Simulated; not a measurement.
# Ni2F2, HSE06: a self-consistent calculation at fixed positions

Program: an electronic-structure code (development build), plane waves with its own PAW datasets. The cell is a known structure type with other elements put in, at an estimated volume. It was generated, and needn't be a real material.

## Input

Lengths are in Å, energies in eV and positions fractional. Keys for the starting density, mixing and convergence are left out.

```yaml
crystal:
  lattice:
    - [2.39706822, 1.75501154, 0.0]
    - [2.39706822, -1.75501154, 0.0]
    - [0.84939557, 0.0, -5.18206376]
  atoms:
    - { symbol: Ni, position: [0.5, 0.0, 0.0], spin: 2.0 }
    - { symbol: Ni, position: [0.0, 0.5, 0.5], spin: 2.0 }
    - { symbol: F, position: [0.4281, 0.5719, 0.75] }
    - { symbol: F, position: [0.5719, 0.4281, 0.25] }
kpoints:
  mp_grid: { grid: [4, 4, 2], shift: [0, 0, 0] }
magnetization:
  spin_polarized: true
scf:
  occupations: { method: fermi_dirac, width: 0.0111 }
  lower_state_search: full
hamiltonian:
  pseudopotentials: { kind: paw }
  xc: hse06
basis:
  ecutwfc: 420
```

## Result

The hybrid ran on the mesh above. Its free energy and density were then corrected to a 6×6×4 mesh, by adding the change that a PBE run showed between the two meshes.

- Free energy: -13291.2270 eV per cell, -3322.8067 eV per atom (its zero depends on the PAW datasets)
- Valence electrons: 50
- Spin: collinear
- Total spin moment of the cell: about 0.0 μB

Electrons near each atom are the smooth valence density's integral over a sphere (radii in Å: Ni 1.38, F 0.96). The spheres may overlap, only waves up to 11 Å⁻¹ are summed, and the values aren't ionic charges. The spin moments are the program's own, from other spheres that don't overlap.

| Atom | Electrons | Spin moment, μB |
|---|---|---|
| Ni 1 | 17.65 | -0.98 |
| Ni 2 | 17.65 | 0.98 |
| F 3 | 6.81 | 0.00 |
| F 4 | 6.81 | 0.00 |

Long-wave Fourier components of the smooth valence density, as its integral over the cell times exp(-iG·r), in electrons:

| h k l | d, Å | Re | Im |
|---|---|---|---|
| 1 0 0 | 2.819 | -9.24 | 0.00 |
| 0 1 0 | 2.819 | -9.24 | 0.00 |
| 0 0 2 | 2.591 | 15.5 | 0.00 |
| 1 0 1 | 2.583 | -20.9 | 0.00 |
| 0 1 1 | 2.583 | 20.9 | 0.00 |
| 0 1 -1 | 2.382 | 28.2 | 0.00 |
| 1 0 -1 | 2.382 | -28.2 | 0.00 |
| 1 1 0 | 2.365 | -14.6 | 0.00 |
| 0 1 2 | 2.006 | 7.26 | 0.00 |
| 1 0 2 | 2.006 | 7.26 | 0.00 |
| 1 1 2 | 1.907 | -28.2 | 0.00 |
| 0 1 -2 | 1.822 | 6.65 | 0.00 |
| 1 0 -2 | 1.822 | 6.65 | 0.00 |
| 1 -1 0 | 1.755 | -14.6 | 0.00 |

This state isn't known to be the ground state.
